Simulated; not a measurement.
# Bi4Fe4O12, PBE +U: a self-consistent calculation at fixed positions

Program: an electronic-structure code (development build), plane waves with its own PAW datasets. The cell matches entry 7233675 of the Crystallography Open Database, at 0.972 times its volume per atom.

## Input

Lengths are in Å, energies in eV and positions fractional. Keys for the starting density, mixing and convergence are left out.

```yaml
crystal:
  lattice:
    - [2.76465681, 1.59618223, 4.58228063]
    - [-2.76465681, 1.59618223, 4.58228063]
    - [0.0, -6.38470913, 9.16456126]
  atoms:
    - { symbol: Bi, position: [0.0, 0.0, 0.0], spin: 0.0 }
    - { symbol: Bi, position: [0.0, 0.0, 0.5], spin: 0.0 }
    - { symbol: Bi, position: [0.5, 0.5, 0.25], spin: 0.0 }
    - { symbol: Bi, position: [0.5, 0.5, 0.75], spin: 0.0 }
    - { symbol: Fe, position: [0.22109, 0.22109, 0.110545], spin: 4.0 }
    - { symbol: Fe, position: [0.22109, 0.22109, 0.610545], spin: 4.0 }
    - { symbol: Fe, position: [0.72109, 0.72109, 0.360545], spin: -4.0 }
    - { symbol: Fe, position: [0.72109, 0.72109, 0.860545], spin: -4.0 }
    - { symbol: O, position: [0.3983, 0.52383, 0.467445], spin: 0.0 }
    - { symbol: O, position: [0.3983, 0.52383, 0.967445], spin: 0.0 }
    - { symbol: O, position: [0.93489, 0.3983, 0.261915], spin: 0.0 }
    - { symbol: O, position: [0.93489, 0.3983, 0.761915], spin: 0.0 }
    - { symbol: O, position: [0.52383, 0.93489, 0.19915], spin: 0.0 }
    - { symbol: O, position: [0.52383, 0.93489, 0.69915], spin: 0.0 }
    - { symbol: O, position: [0.43489, 0.02383, 0.44915], spin: 0.0 }
    - { symbol: O, position: [0.43489, 0.02383, 0.94915], spin: 0.0 }
    - { symbol: O, position: [0.02383, 0.8983, 0.217445], spin: 0.0 }
    - { symbol: O, position: [0.02383, 0.8983, 0.717445], spin: 0.0 }
    - { symbol: O, position: [0.8983, 0.43489, 0.011915], spin: 0.0 }
    - { symbol: O, position: [0.8983, 0.43489, 0.511915], spin: 0.0 }
kpoints:
  mp_grid: { grid: [4, 4, 2], shift: [0.5, 0.5, 0.0] }
magnetization:
  spin_polarized: true
scf:
  occupations: { method: fermi_dirac, width: 0.0196 }
hamiltonian:
  pseudopotentials: { kind: paw }
  xc: pbe
  hubbard:
    projectors: all-electron-ortho-atomic
    sites: [{ species: Fe, l: d, u: 5.96, j: 0.75 }]
total_charge: -2
basis:
  ecutwfc: 420
```

## Result

- Free energy: -74277.0498 eV per cell, -3713.8525 eV per atom (its zero depends on the PAW datasets)
- Energy extrapolated to zero smearing: -74277.0498 eV per cell
- Valence electrons: 198
- k-points at the start of the run: 16
- Spin: collinear
- Total spin moment of the cell: about 2.0 μB

Electrons near each atom are the smooth valence density's integral over a sphere (radii in Å: Bi 1.40, Fe 1.40, O 0.95). The spheres may overlap, only waves up to 11 Å⁻¹ are summed, and the values aren't ionic charges. The spin moments are the program's own, from other spheres that don't overlap.

| Atom | Electrons | Spin moment, μB |
|---|---|---|
| Bi 1 | 12.78 | 0.00 |
| Bi 2 | 12.78 | 0.00 |
| Bi 3 | 12.77 | 0.00 |
| Bi 4 | 12.77 | 0.00 |
| Fe 5 | 16.09 | 3.75 |
| Fe 6 | 16.09 | 3.75 |
| Fe 7 | 16.28 | -3.19 |
| Fe 8 | 16.28 | -3.19 |
| O 9 | 5.75 | 0.09 |
| O 10 | 5.75 | 0.09 |
| O 11 | 5.74 | 0.10 |
| O 12 | 5.74 | 0.10 |
| O 13 | 5.75 | 0.09 |
| O 14 | 5.75 | 0.09 |
| O 15 | 5.74 | 0.04 |
| O 16 | 5.74 | 0.04 |
| O 17 | 5.75 | 0.04 |
| O 18 | 5.75 | 0.04 |
| O 19 | 5.75 | 0.03 |
| O 20 | 5.75 | 0.03 |

Long-wave Fourier components of the smooth valence density, as its integral over the cell times exp(-iG·r), in electrons:

| h k l | d, Å | Re | Im |
|---|---|---|---|
| 1 1 2 | 4.582 | 0.06 | -0.25 |
| 0 0 2 | 4.522 | -0.01 | 0.34 |
| 0 1 0 | 4.522 | -0.01 | 0.31 |
| 1 0 0 | 4.522 | -0.01 | 0.30 |
| 1 1 0 | 3.929 | -20.3 | -31.5 |
| 0 1 2 | 3.929 | -20.2 | -31.5 |
| 1 0 2 | 3.929 | -20.2 | -31.5 |
| 1 1 4 | 2.792 | 52.6 | 16.7 |
| 1 2 2 | 2.792 | 52.6 | 16.7 |
| 2 1 2 | 2.792 | 52.6 | 16.7 |
| 0 1 -2 | 2.765 | 52.8 | 0.00 |
| 1 0 -2 | 2.765 | 52.7 | 0.01 |
| 1 -1 0 | 2.765 | 52.7 | 0.00 |
| 2 2 2 | 2.384 | -0.14 | 0.10 |

This state isn't known to be the ground state.
